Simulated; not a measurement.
# Ni4Ho2Si4, PBE: a self-consistent calculation at fixed positions

Program: an electronic-structure code (development build), plane waves with its own PAW datasets. The cell is strained, with displaced atoms. It was generated, and needn't be a real material.

## Input

Lengths are in Å, energies in eV and positions fractional. Keys for the starting density, mixing and convergence are left out.

```yaml
crystal:
  lattice:
    - [-1.971079, 1.972206, 4.799599]
    - [3.938733, 0.012262, -0.006484]
    - [1.995603, 5.881929, -4.775124]
  atoms:
    - { symbol: Ni, position: [0.115329, 0.243669, 0.627232] }
    - { symbol: Ni, position: [0.625176, 0.236545, 0.123102] }
    - { symbol: Ni, position: [0.382349, 0.752734, 0.889734] }
    - { symbol: Ni, position: [0.878879, 0.760054, 0.371519] }
    - { symbol: Ho, position: [0.011984, 0.004919, 0.001034] }
    - { symbol: Ho, position: [0.484115, 0.988606, 0.495004] }
    - { symbol: Si, position: [0.074414, 0.38654, 0.302073] }
    - { symbol: Si, position: [0.558854, 0.365665, 0.796616] }
    - { symbol: Si, position: [0.414577, 0.602974, 0.198347] }
    - { symbol: Si, position: [0.908915, 0.621035, 0.681761] }
kpoints:
  mp_grid: { grid: [4, 5, 3], shift: [0.5, 0.0, 0.0] }
magnetization:
  spin_polarized: false
scf:
  occupations: { method: fermi_dirac }
  lower_state_search: "off"
hamiltonian:
  pseudopotentials: { kind: paw }
  xc: pbe
basis:
  ecutwfc: 420
```

## Result

- Free energy: -48543.1935 eV per cell, -4854.3193 eV per atom (its zero depends on the PAW datasets)
- Energy extrapolated to zero smearing: -48542.4625 eV per cell
- Valence electrons: 130
- k-points at the start of the run: 30
- Spin: not polarised

Electrons near each atom are the smooth valence density's integral over a sphere (radii in Å: Ni 1.38, Ho 1.40, Si 1.40). The spheres may overlap, only waves up to 11 Å⁻¹ are summed, and the values aren't ionic charges.

| Atom | Electrons |
|---|---|
| Ni 1 | 17.93 |
| Ni 2 | 17.89 |
| Ni 3 | 17.89 |
| Ni 4 | 17.94 |
| Ho 5 | 19.05 |
| Ho 6 | 19.08 |
| Si 7 | 3.92 |
| Si 8 | 3.80 |
| Si 9 | 3.91 |
| Si 10 | 3.78 |

Long-wave Fourier components of the smooth valence density, as the integral over the cell of the density times exp(-iG·r), in electrons:

| h k l | d, Å | Re | Im |
|---|---|---|---|
| 0 0 1 | 7.251 | 1.23 | -1.94 |
| 1 0 0 | 4.970 | 0.33 | -2.24 |
| 1 0 -1 | 4.790 | -28.0 | -0.94 |
| 1 -1 -1 | 3.647 | 23.1 | -0.57 |
| 1 0 1 | 3.642 | 22.4 | 0.35 |
| 0 1 0 | 3.639 | 28.5 | 0.47 |
| 0 0 2 | 3.626 | 27.2 | 0.14 |
| 0 1 1 | 3.471 | 1.82 | -1.98 |
| 1 -1 0 | 3.458 | -0.20 | 0.68 |
| 1 0 -2 | 3.436 | -3.23 | -2.21 |
| 1 -1 -2 | 3.090 | -3.20 | 0.03 |
| 0 1 -1 | 3.070 | -1.32 | 0.53 |
| 0 1 2 | 2.790 | -23.1 | 2.88 |
| 1 -1 1 | 2.772 | -23.3 | 2.02 |

This state isn't known to be the ground state. Spin polarisation was switched off, and a magnetic state may lie much lower.
